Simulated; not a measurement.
# Ge2O6Li4, PBE: a self-consistent calculation at fixed positions

Program: an electronic-structure code (development build), plane waves with its own PAW datasets. The cell is strained, with displaced atoms. It was generated, and needn't be a real material.

## Input

Lengths are in Å, energies in eV and positions fractional. Keys for the starting density, mixing and convergence are left out.

```yaml
crystal:
  lattice:
    - [-0.00865, 5.437409, 0.008696]
    - [4.783637, -2.726306, 0.020428]
    - [-0.024909, -0.007684, -4.888557]
  atoms:
    - { symbol: Ge, position: [0.171938, 0.004979, 0.518962] }
    - { symbol: Ge, position: [0.809837, 0.997321, 0.005778] }
    - { symbol: O, position: [0.144642, 0.017069, 0.146934] }
    - { symbol: O, position: [0.879301, 0.998075, 0.625884] }
    - { symbol: Li, position: [0.520034, 0.356312, 0.976134] }
    - { symbol: Li, position: [0.480093, 0.649927, 0.486387] }
    - { symbol: Li, position: [0.171191, 0.638677, 0.987775] }
    - { symbol: Li, position: [0.830609, 0.355762, 0.484152] }
    - { symbol: O, position: [0.471232, 0.319819, 0.584121] }
    - { symbol: O, position: [0.538313, 0.699458, 0.106369] }
    - { symbol: O, position: [0.15221, 0.686497, 0.598191] }
    - { symbol: O, position: [0.841223, 0.305468, 0.092896] }
kpoints:
  mp_grid: { grid: [4, 4, 4], shift: [0.0, 0.5, 0.5] }
magnetization:
  spin_polarized: false
scf:
  occupations: { method: fermi_dirac }
  lower_state_search: "off"
hamiltonian:
  pseudopotentials: { kind: paw }
  xc: pbe
basis:
  ecutwfc: 420
```

## Result

- Free energy: -12821.3257 eV per cell, -1068.4438 eV per atom (its zero depends on the PAW datasets)
- Energy extrapolated to zero smearing: -12821.3257 eV per cell
- Valence electrons: 76
- k-points at the start of the run: 32
- Spin: not polarised

Electrons near each atom are the smooth valence density's integral over a sphere (radii in Å: Ge 1.40, O 0.95, Li 1.40). The spheres may overlap, only waves up to 11 Å⁻¹ are summed, and the values aren't ionic charges.

| Atom | Electrons |
|---|---|
| Ge 1 | 15.38 |
| Ge 2 | 15.08 |
| O 3 | 5.75 |
| O 4 | 5.88 |
| Li 5 | 3.55 |
| Li 6 | 3.78 |
| Li 7 | 3.62 |
| Li 8 | 3.70 |
| O 9 | 5.81 |
| O 10 | 5.85 |
| O 11 | 5.78 |
| O 12 | 5.83 |

Long-wave Fourier components of the smooth valence density, as the integral over the cell of the density times exp(-iG·r), in electrons:

| h k l | d, Å | Re | Im |
|---|---|---|---|
| 0 0 1 | 4.888 | -0.83 | 0.07 |
| 0 1 0 | 4.779 | 20.0 | -0.55 |
| 1 -1 0 | 4.733 | 11.0 | 0.76 |
| 1 0 0 | 4.720 | 9.91 | 0.39 |
| 0 1 -1 | 3.435 | 0.58 | -0.05 |
| 1 0 -1 | 3.409 | -3.36 | 17.9 |
| 1 -1 1 | 3.404 | 0.41 | 19.5 |
| 0 1 1 | 3.400 | -0.12 | 0.06 |
| 1 -1 -1 | 3.396 | -4.48 | 19.3 |
| 1 0 1 | 3.382 | 0.67 | 20.0 |
| 1 -2 0 | 2.753 | 25.2 | 1.09 |
| 1 1 0 | 2.745 | 22.7 | -0.22 |
| 2 -1 0 | 2.719 | -26.4 | -1.42 |
| 0 0 2 | 2.444 | 27.7 | -23.2 |

This state isn't known to be the ground state.
